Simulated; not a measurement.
# Rh5Se7P2, PBE: a self-consistent calculation at fixed positions

Program: an electronic-structure code (development build), plane waves with its own PAW datasets. The cell is a known structure type with other elements put in, at an estimated volume. It was generated, and needn't be a real material.

## Input

Lengths are in Å, energies in eV and positions fractional. Keys for the starting density, mixing and convergence are left out.

```yaml
crystal:
  lattice:
    - [0.0, 5.487706, 0.0]
    - [6.128352, -2.743853, 0.0]
    - [1.223035, 0.0, -8.56672]
  atoms:
    - { symbol: Rh, position: [0.2641, 0.0, 0.5] }
    - { symbol: Rh, position: [0.3998, 0.2876, 0.0737] }
    - { symbol: Rh, position: [0.1122, 0.7124, 0.9263] }
    - { symbol: Rh, position: [0.9795, 0.424, 0.3576] }
    - { symbol: Rh, position: [0.5555, 0.576, 0.6424] }
    - { symbol: Se, position: [0.3564, 0.7052, 0.4393] }
    - { symbol: Se, position: [0.6512, 0.2948, 0.5607] }
    - { symbol: Se, position: [0.5001, 0.0, 0.0] }
    - { symbol: Se, position: [0.1066, 0.155, 0.2894] }
    - { symbol: Se, position: [0.9516, 0.845, 0.7106] }
    - { symbol: Se, position: [0.8043, 0.5544, 0.1398] }
    - { symbol: Se, position: [0.2499, 0.4456, 0.8602] }
    - { symbol: P, position: [0.7003, 0.8494, 0.2237] }
    - { symbol: P, position: [0.8509, 0.1506, 0.7763] }
kpoints:
  mp_grid: { grid: [4, 3, 2], shift: [0.5, 0.0, 0.0] }
magnetization:
  spin_polarized: false
scf:
  occupations: { method: fermi_dirac }
  lower_state_search: "off"
hamiltonian:
  pseudopotentials: { kind: paw }
  xc: pbe
basis:
  ecutwfc: 420
```

## Result

- Free energy: -71808.1619 eV per cell, -5129.1544 eV per atom (its zero depends on the PAW datasets)
- Energy extrapolated to zero smearing: -71807.9955 eV per cell
- Valence electrons: 207
- k-points at the start of the run: 12
- Spin: not polarised

Electrons near each atom are the smooth valence density's integral over a sphere (radii in Å: Rh 1.40, Se 1.40, P 1.39). The spheres may overlap, only waves up to 11 Å⁻¹ are summed, and the values aren't ionic charges.

| Atom | Electrons |
|---|---|
| Rh 1 | 16.57 |
| Rh 2 | 16.58 |
| Rh 3 | 16.58 |
| Rh 4 | 16.57 |
| Rh 5 | 16.57 |
| Se 6 | 15.40 |
| Se 7 | 15.40 |
| Se 8 | 15.18 |
| Se 9 | 15.47 |
| Se 10 | 15.47 |
| Se 11 | 15.40 |
| Se 12 | 15.40 |
| P 13 | 4.38 |
| P 14 | 4.37 |

Long-wave Fourier components of the smooth valence density, as its integral over the cell times exp(-iG·r), in electrons:

| h k l | d, Å | Re | Im |
|---|---|---|---|
| 0 0 1 | 8.567 | -6.99 | 0.00 |
| 0 1 0 | 6.067 | -18.8 | 0.00 |
| 0 1 1 | 5.318 | -25.8 | 0.00 |
| 1 0 0 | 5.000 | -1.96 | -23.9 |
| 1 -1 0 | 5.000 | -1.96 | -23.9 |
| 0 1 -1 | 4.651 | 18.7 | 0.00 |
| 1 0 1 | 4.432 | -2.28 | -13.7 |
| 1 -1 -1 | 4.432 | -2.28 | -13.7 |
| 0 0 2 | 4.283 | 22.2 | 0.00 |
| 1 0 -1 | 4.213 | 0.43 | 4.80 |
| 1 -1 1 | 4.213 | 0.43 | 4.80 |
| 0 1 2 | 3.758 | 5.05 | 0.00 |
| 1 0 2 | 3.351 | 0.92 | 10.9 |
| 1 -1 -2 | 3.351 | 0.92 | 10.9 |

This state isn't known to be the ground state.
